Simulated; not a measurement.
# Cs2F6Co, r2SCAN: a self-consistent calculation at fixed positions

Program: an electronic-structure code (development build), plane waves with its own PAW datasets. The cell matches entry 1532033 of the Crystallography Open Database, at 1.026 times its volume per atom.

## Input

Lengths are in Å, energies in eV and positions fractional. Keys for the starting density, mixing and convergence are left out.

```yaml
crystal:
  lattice:
    - [0.0, 4.49485497, 4.49485497]
    - [4.49485497, 0.0, 4.49485497]
    - [4.49485497, 4.49485497, 0.0]
  atoms:
    - { symbol: Cs, position: [0.25, 0.25, 0.25] }
    - { symbol: Cs, position: [0.75, 0.75, 0.75] }
    - { symbol: F, position: [0.805, 0.195, 0.195] }
    - { symbol: F, position: [0.195, 0.805, 0.195] }
    - { symbol: F, position: [0.195, 0.805, 0.805] }
    - { symbol: F, position: [0.805, 0.195, 0.805] }
    - { symbol: F, position: [0.195, 0.195, 0.805] }
    - { symbol: F, position: [0.805, 0.805, 0.195] }
    - { symbol: Co, position: [0.0, 0.0, 0.0] }
kpoints:
  mp_grid: { grid: [4, 4, 4], shift: [0.0, 0.0, 0.0] }
magnetization:
  spin_polarized: false
scf:
  occupations: { method: gaussian, width: 0.1883 }
  lower_state_search: "off"
hamiltonian:
  pseudopotentials: { kind: paw }
  xc: r2scan
basis:
  ecutwfc: 500
```

## Result

- Free energy: -21367.2766 eV per cell, -2374.1418 eV per atom (its zero depends on the PAW datasets)
- Energy extrapolated to zero smearing: -21367.1796 eV per cell
- Valence electrons: 77
- k-points at the start of the run: 8
- Spin: not polarised

Electrons near each atom are the smooth valence density's integral over a sphere (radii in Å: Cs 1.40, F 0.96, Co 1.39). The spheres may overlap, only waves up to 11 Å⁻¹ are summed, and the values aren't ionic charges.

| Atom | Electrons |
|---|---|
| Cs 1 | 6.65 |
| Cs 2 | 6.65 |
| F 3 | 6.74 |
| F 4 | 6.74 |
| F 5 | 6.74 |
| F 6 | 6.74 |
| F 7 | 6.74 |
| F 8 | 6.74 |
| Co 9 | 19.50 |

Long-wave Fourier components of the smooth valence density, as its integral over the cell times exp(-iG·r), in electrons:

| h k l | d, Å | Re | Im |
|---|---|---|---|
| 0 0 1 | 5.190 | 28.1 | 0.00 |
| 0 1 0 | 5.190 | 28.1 | 0.00 |
| 1 0 0 | 5.190 | 28.1 | 0.00 |
| 1 1 1 | 5.190 | 28.1 | 0.00 |
| 0 1 1 | 4.495 | 19.3 | 0.00 |
| 1 0 1 | 4.495 | 19.3 | 0.00 |
| 1 1 0 | 4.495 | 19.3 | 0.00 |
| 1 2 1 | 3.178 | 13.1 | 0.00 |
| 2 1 1 | 3.178 | 13.1 | 0.00 |
| 0 1 -1 | 3.178 | 13.1 | 0.00 |
| 1 0 -1 | 3.178 | 13.1 | 0.00 |
| 1 1 2 | 3.178 | 13.1 | 0.00 |
| 1 -1 0 | 3.178 | 13.1 | 0.00 |
| 0 1 2 | 2.711 | 9.68 | 0.00 |

This state isn't known to be the ground state.
